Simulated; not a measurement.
# O6Cr2, a composed functional: a self-consistent calculation at fixed positions

Program: an electronic-structure code (development build), plane waves with its own PAW datasets. The cell is strained, with displaced atoms. It was generated, and needn't be a real material.

## Input

Lengths are in Å, energies in eV and positions fractional. Keys for the starting density, mixing and convergence are left out.

```yaml
crystal:
  lattice:
    - [2.37864064, 4.24913593, 0.00877045]
    - [2.36284915, -4.24029808, -0.00550795]
    - [-0.00391241, -0.0095829, -5.66425052]
  atoms:
    - { symbol: O, position: [0.14306021, 0.45499796, 0.75496631] }
    - { symbol: O, position: [0.47068689, 0.16631905, 0.24239995] }
    - { symbol: Cr, position: [0.88564708, 0.10378687, 0.73840263] }
    - { symbol: Cr, position: [0.11360791, 0.90423634, 0.25064902] }
    - { symbol: O, position: [0.88922804, 0.89790748, 0.99549638] }
    - { symbol: O, position: [0.88070248, 0.8971603, 0.49091465] }
    - { symbol: O, position: [0.64467766, 0.2156101, 0.76061526] }
    - { symbol: O, position: [0.19008004, 0.65423508, 0.25325671] }
kpoints:
  mp_grid: { grid: [3, 3, 2], shift: [0, 0, 0] }
magnetization:
  spin_polarized: false
scf:
  occupations: { method: fermi_dirac }
hamiltonian:
  pseudopotentials: { kind: paw }
  xc: { exchange: pbe, correlation: pbe, exx: { coeff: 0.056 } }
basis:
  ecutwfc: 420
```

## Result

The hybrid ran on the mesh above. Its free energy and density were then corrected to a 4×4×3 mesh, by adding the change that a PBE run showed between the two meshes.

- Free energy: -10154.3805 eV per cell, -1269.2976 eV per atom (its zero depends on the PAW datasets)
- Valence electrons: 64
- k-points at the start of the run: 10
- Spin: not polarised

Electrons near each atom are the smooth valence density's integral over a sphere (radii in Å: O 0.95, Cr 1.40). The spheres may overlap, only waves up to 11 Å⁻¹ are summed, and the values aren't ionic charges.

| Atom | Electrons |
|---|---|
| O 1 | 5.81 |
| O 2 | 5.76 |
| Cr 3 | 17.28 |
| Cr 4 | 17.42 |
| O 5 | 5.71 |
| O 6 | 5.78 |
| O 7 | 5.75 |
| O 8 | 5.94 |

Long-wave Fourier components of the smooth valence density, as its integral over the cell times exp(-iG·r), in electrons:

| h k l | d, Å | Re | Im |
|---|---|---|---|
| 0 0 1 | 5.664 | -0.19 | -0.17 |
| 1 -1 0 | 4.245 | 1.93 | -0.23 |
| 1 0 0 | 4.146 | 20.8 | 1.23 |
| 0 1 0 | 4.133 | 21.5 | -0.92 |
| 1 -1 -1 | 3.402 | 24.4 | -0.57 |
| 1 -1 1 | 3.391 | -25.2 | -1.67 |
| 1 0 -1 | 3.350 | 17.2 | -3.27 |
| 1 0 1 | 3.341 | -18.7 | 2.38 |
| 0 1 1 | 3.339 | 16.7 | -3.88 |
| 0 1 -1 | 3.338 | -17.7 | 3.43 |
| 0 0 2 | 2.832 | -25.9 | 0.13 |
| 2 -1 0 | 2.434 | 2.89 | 14.1 |
| 1 -2 0 | 2.426 | 6.42 | -11.9 |
| 1 1 0 | 2.371 | 15.9 | 17.5 |

This state isn't known to be the ground state.
